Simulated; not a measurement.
# Rb, PBE: a self-consistent calculation at fixed positions

Program: an electronic-structure code (development build), plane waves with its own PAW datasets. The system is an isolated atom, molecule or cluster in a periodic box.

## Input

Lengths are in Å, energies in eV and positions fractional. Keys for the starting density, mixing and convergence are left out.

```yaml
crystal:
  lattice:
    - [7.864705, 0.0, 0.0]
    - [0.0, 8.755145, 0.0]
    - [0.0, 0.0, 8.036456]
  atoms:
    - { symbol: Rb, position: [0.060021, 0.50309, 0.963716] }
kpoints:
  mp_grid: { grid: [1, 1, 1], shift: [0.0, 0.0, 0.0] }
magnetization:
  spin_polarized: false
scf:
  occupations: { method: fermi_dirac }
  lower_state_search: "off"
hamiltonian:
  pseudopotentials: { kind: paw }
  xc: pbe
basis:
  ecutwfc: 420
```

## Result

- Free energy: -3266.9575 eV per cell, -3266.9575 eV per atom (its zero depends on the PAW datasets)
- Energy extrapolated to zero smearing: -3266.8882 eV per cell
- Valence electrons: 9
- k-points at the start of the run: 1
- Spin: not polarised

Electrons near each atom are the smooth valence density's integral over a sphere (radii in Å: Rb 1.40). The spheres may overlap, only waves up to 11 Å⁻¹ are summed, and the values aren't ionic charges.

| Atom | Electrons |
|---|---|
| Rb 1 | 7.41 |

Long-wave Fourier components of the smooth valence density, as its integral over the cell times exp(-iG·r), in electrons:

| h k l | d, Å | Re | Im |
|---|---|---|---|
| 0 1 0 | 8.755 | -7.80 | 0.15 |
| 0 0 1 | 8.037 | 7.40 | 1.72 |
| 1 0 0 | 7.865 | 7.00 | -2.77 |
| 0 1 1 | 5.920 | -6.73 | -1.43 |
| 0 1 -1 | 5.920 | -6.67 | 1.69 |
| 1 1 0 | 5.851 | -6.31 | 2.64 |
| 1 -1 0 | 5.851 | -6.41 | 2.40 |
| 1 0 1 | 5.621 | 6.64 | -1.00 |
| 1 0 -1 | 5.621 | 5.52 | -3.82 |
| 1 1 1 | 4.730 | -6.09 | 1.04 |
| 1 1 -1 | 4.730 | -5.01 | 3.61 |
| 1 -1 1 | 4.730 | -6.13 | 0.80 |
| 1 -1 -1 | 4.730 | -5.15 | 3.42 |
| 0 2 0 | 4.378 | 5.93 | -0.23 |

This state isn't known to be the ground state.
